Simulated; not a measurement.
# GdSi2Ni2, r2SCANh: a self-consistent calculation at fixed positions

Program: an electronic-structure code (development build), plane waves with its own PAW datasets. The cell is a known structure type with other elements put in, at an estimated volume. It was generated, and needn't be a real material.

## Input

Lengths are in Å, energies in eV and positions fractional. Keys for the starting density, mixing and convergence are left out.

```yaml
crystal:
  lattice:
    - [0.0, 4.078508, 0.0]
    - [4.078508, 0.0, 0.0]
    - [2.039254, 2.039254, -4.643338]
  atoms:
    - { symbol: Gd, position: [0.0, 0.0, 0.0], spin: 7.0 }
    - { symbol: Si, position: [0.378, 0.378, 0.244] }
    - { symbol: Si, position: [0.622, 0.622, 0.756] }
    - { symbol: Ni, position: [0.75, 0.25, 0.5], spin: 2.0 }
    - { symbol: Ni, position: [0.25, 0.75, 0.5], spin: 2.0 }
kpoints:
  mp_grid: { grid: [5, 5, 4], shift: [0, 0, 0] }
magnetization:
  spin_polarized: true
scf:
  occupations: { method: fermi_dirac, width: 0.035 }
hamiltonian:
  pseudopotentials: { kind: paw }
  xc: r2scanh
basis:
  ecutwfc: 500
```

## Result

- Free energy: -22315.3990 eV per cell, -4463.0798 eV per atom (its zero depends on the PAW datasets)
- Energy extrapolated to zero smearing: -22315.3982 eV per cell
- Valence electrons: 62
- k-points at the start of the run: 33
- Spin: collinear
- Total spin moment of the cell: about 8.6 μB

Electrons near each atom are the smooth valence density's integral over a sphere (radii in Å: Gd 1.40, Si 1.40, Ni 1.38). The spheres may overlap, only waves up to 11 Å⁻¹ are summed, and the values aren't ionic charges. The spin moments are the program's own, from other spheres that don't overlap.

| Atom | Electrons | Spin moment, μB |
|---|---|---|
| Gd 1 | 15.74 | 7.11 |
| Si 2 | 3.72 | 0.01 |
| Si 3 | 3.72 | 0.01 |
| Ni 4 | 17.88 | 0.71 |
| Ni 5 | 17.88 | 0.71 |

Long-wave Fourier components of the smooth valence density, as its integral over the cell times exp(-iG·r), in electrons:

| h k l | d, Å | Re | Im |
|---|---|---|---|
| 0 0 1 | 4.643 | -17.7 | 0.00 |
| 0 1 0 | 3.734 | 9.66 | 0.00 |
| 0 1 1 | 3.734 | 9.66 | 0.00 |
| 1 0 0 | 3.734 | 9.66 | 0.00 |
| 1 0 1 | 3.734 | 9.66 | 0.00 |
| 1 1 1 | 2.884 | -14.9 | 0.00 |
| 1 -1 0 | 2.884 | -14.9 | 0.00 |
| 0 1 2 | 2.466 | 9.15 | 0.00 |
| 0 1 -1 | 2.466 | 9.15 | 0.00 |
| 1 0 2 | 2.466 | 9.15 | 0.00 |
| 1 0 -1 | 2.466 | 9.15 | 0.00 |
| 1 1 0 | 2.450 | 32.8 | 0.00 |
| 1 1 2 | 2.450 | 32.8 | 0.00 |
| 1 -1 1 | 2.450 | 32.8 | 0.00 |

This state isn't known to be the ground state.
